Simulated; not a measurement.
# MgBr2O2H4, PBE: a self-consistent calculation at fixed positions

Program: an electronic-structure code (development build), plane waves with its own PAW datasets. The cell is a known structure type with other elements put in, then strained and with its atoms displaced. It was generated, and needn't be a real material.

## Input

Lengths are in Å, energies in eV and positions fractional. Keys for the starting density, mixing and convergence are left out.

```yaml
crystal:
  lattice:
    - [4.080652, 4.613067, -0.029606]
    - [3.921128, -4.474861, -0.032495]
    - [0.616898, 0.008918, -3.7966]
  atoms:
    - { symbol: Mg, position: [0.998892, 0.993928, 0.012486] }
    - { symbol: Br, position: [0.229498, 0.225371, 0.437425] }
    - { symbol: Br, position: [0.750178, 0.761739, 0.560038] }
    - { symbol: O, position: [0.231858, 0.761234, 0.982352] }
    - { symbol: O, position: [0.774209, 0.230413, 0.977563] }
    - { symbol: H, position: [0.410717, 0.817061, 0.964153] }
    - { symbol: H, position: [0.216565, 0.584441, 0.008747] }
    - { symbol: H, position: [0.591681, 0.212671, 0.015971] }
    - { symbol: H, position: [0.812173, 0.409961, 0.975555] }
kpoints:
  mp_grid: { grid: [3, 3, 5], shift: [0.0, 0.5, 0.0] }
magnetization:
  spin_polarized: false
scf:
  occupations: { method: fermi_dirac, width: 0.0569 }
  lower_state_search: "off"
hamiltonian:
  pseudopotentials: { kind: paw }
  xc: pbe
basis:
  ecutwfc: 420
```

## Result

- Free energy: -8693.4479 eV per cell, -965.9387 eV per atom (its zero depends on the PAW datasets)
- Energy extrapolated to zero smearing: -8693.4479 eV per cell
- Valence electrons: 40
- k-points at the start of the run: 23
- Spin: not polarised

Electrons near each atom are the smooth valence density's integral over a sphere (radii in Å: Mg 1.40, Br 1.40, O 0.95, H 0.66). The spheres may overlap, only waves up to 11 Å⁻¹ are summed, and the values aren't ionic charges.

| Atom | Electrons |
|---|---|
| Mg 1 | 9.05 |
| Br 2 | 6.13 |
| Br 3 | 6.12 |
| O 4 | 5.84 |
| O 5 | 5.82 |
| H 6 | 0.75 |
| H 7 | 0.87 |
| H 8 | 0.74 |
| H 9 | 0.82 |

Long-wave Fourier components of the smooth valence density, as its integral over the cell times exp(-iG·r), in electrons:

| h k l | d, Å | Re | Im |
|---|---|---|---|
| 1 0 0 | 6.059 | 10.2 | 0.06 |
| 0 1 0 | 5.855 | 10.3 | 0.36 |
| 1 -1 0 | 4.542 | 5.25 | 0.47 |
| 1 1 0 | 3.942 | 10.5 | -0.51 |
| 0 0 1 | 3.792 | 12.2 | 0.71 |
| 1 0 1 | 3.417 | 4.79 | -0.70 |
| 0 1 1 | 3.382 | 4.36 | -0.37 |
| 1 0 -1 | 3.043 | 9.74 | 0.53 |
| 2 0 0 | 3.029 | -7.97 | -0.17 |
| 0 1 -1 | 3.015 | 8.89 | 0.78 |
| 1 1 1 | 2.996 | 21.5 | 1.47 |
| 0 2 0 | 2.928 | -7.49 | -0.21 |
| 1 -1 -1 | 2.912 | -7.68 | 1.83 |
| 1 -1 1 | 2.909 | -8.09 | -1.70 |

This state isn't known to be the ground state.
